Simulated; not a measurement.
# F6Cs2Ge, PBEsol: a self-consistent calculation at fixed positions

Program: an electronic-structure code (development build), plane waves with its own PAW datasets. The cell is a crystal's, with a point defect. It was generated, and needn't be a real material.

## Input

Lengths are in Å, energies in eV and positions fractional. Keys for the starting density, mixing and convergence are left out.

```yaml
crystal:
  lattice:
    - [-0.050807, 4.35354, 4.42257]
    - [4.272416, 0.021947, 4.349816]
    - [4.285275, 4.293645, 0.009088]
  atoms:
    - { symbol: F, position: [0.985932, 0.975483, 0.996033] }
    - { symbol: Cs, position: [0.22407, 0.219459, 0.271997] }
    - { symbol: Cs, position: [0.742205, 0.723214, 0.773334] }
    - { symbol: F, position: [0.799499, 0.176827, 0.221681] }
    - { symbol: F, position: [0.277853, 0.746866, 0.208926] }
    - { symbol: F, position: [0.170177, 0.797289, 0.802114] }
    - { symbol: F, position: [0.775257, 0.204575, 0.823068] }
    - { symbol: F, position: [0.206015, 0.220322, 0.800026] }
    - { symbol: Ge, position: [0.786715, 0.80877, 0.212553] }
kpoints:
  mp_grid: { grid: [4, 4, 4], shift: [0.0, 0.0, 0.0] }
magnetization:
  spin_polarized: false
scf:
  occupations: { method: fermi_dirac, width: 0.1305 }
  lower_state_search: "off"
hamiltonian:
  pseudopotentials: { kind: paw }
  xc: pbesol
basis:
  ecutwfc: 420
```

## Result

- Free energy: -20218.7073 eV per cell, -2246.5230 eV per atom (its zero depends on the PAW datasets)
- Energy extrapolated to zero smearing: -20218.5025 eV per cell
- Valence electrons: 74
- k-points at the start of the run: 36
- Spin: not polarised

Electrons near each atom are the smooth valence density's integral over a sphere (radii in Å: F 0.96, Cs 1.40, Ge 1.40). The spheres may overlap, only waves up to 11 Å⁻¹ are summed, and the values aren't ionic charges.

| Atom | Electrons |
|---|---|
| F 1 | 6.86 |
| Cs 2 | 6.70 |
| Cs 3 | 6.70 |
| F 4 | 6.58 |
| F 5 | 6.59 |
| F 6 | 6.61 |
| F 7 | 6.64 |
| F 8 | 6.58 |
| Ge 9 | 13.58 |

Long-wave Fourier components of the smooth valence density, as its integral over the cell times exp(-iG·r), in electrons:

| h k l | d, Å | Re | Im |
|---|---|---|---|
| 1 0 0 | 5.073 | 16.2 | 6.07 |
| 1 1 1 | 4.994 | 15.9 | 5.65 |
| 0 0 1 | 4.981 | 18.7 | -5.71 |
| 0 1 0 | 4.962 | 18.1 | 5.99 |
| 1 1 0 | 4.381 | 6.00 | 4.07 |
| 1 0 1 | 4.312 | 14.2 | 4.20 |
| 0 1 1 | 4.304 | 15.4 | -1.05 |
| 2 1 1 | 3.102 | -1.96 | 11.7 |
| 1 0 -1 | 3.093 | -0.12 | 0.89 |
| 1 -1 0 | 3.059 | 8.37 | 4.39 |
| 1 2 1 | 3.048 | 0.33 | 7.41 |
| 0 1 -1 | 3.045 | -0.53 | 4.68 |
| 1 1 2 | 3.033 | 7.37 | 1.01 |
| 2 1 0 | 2.660 | -3.29 | 0.56 |

This state isn't known to be the ground state.
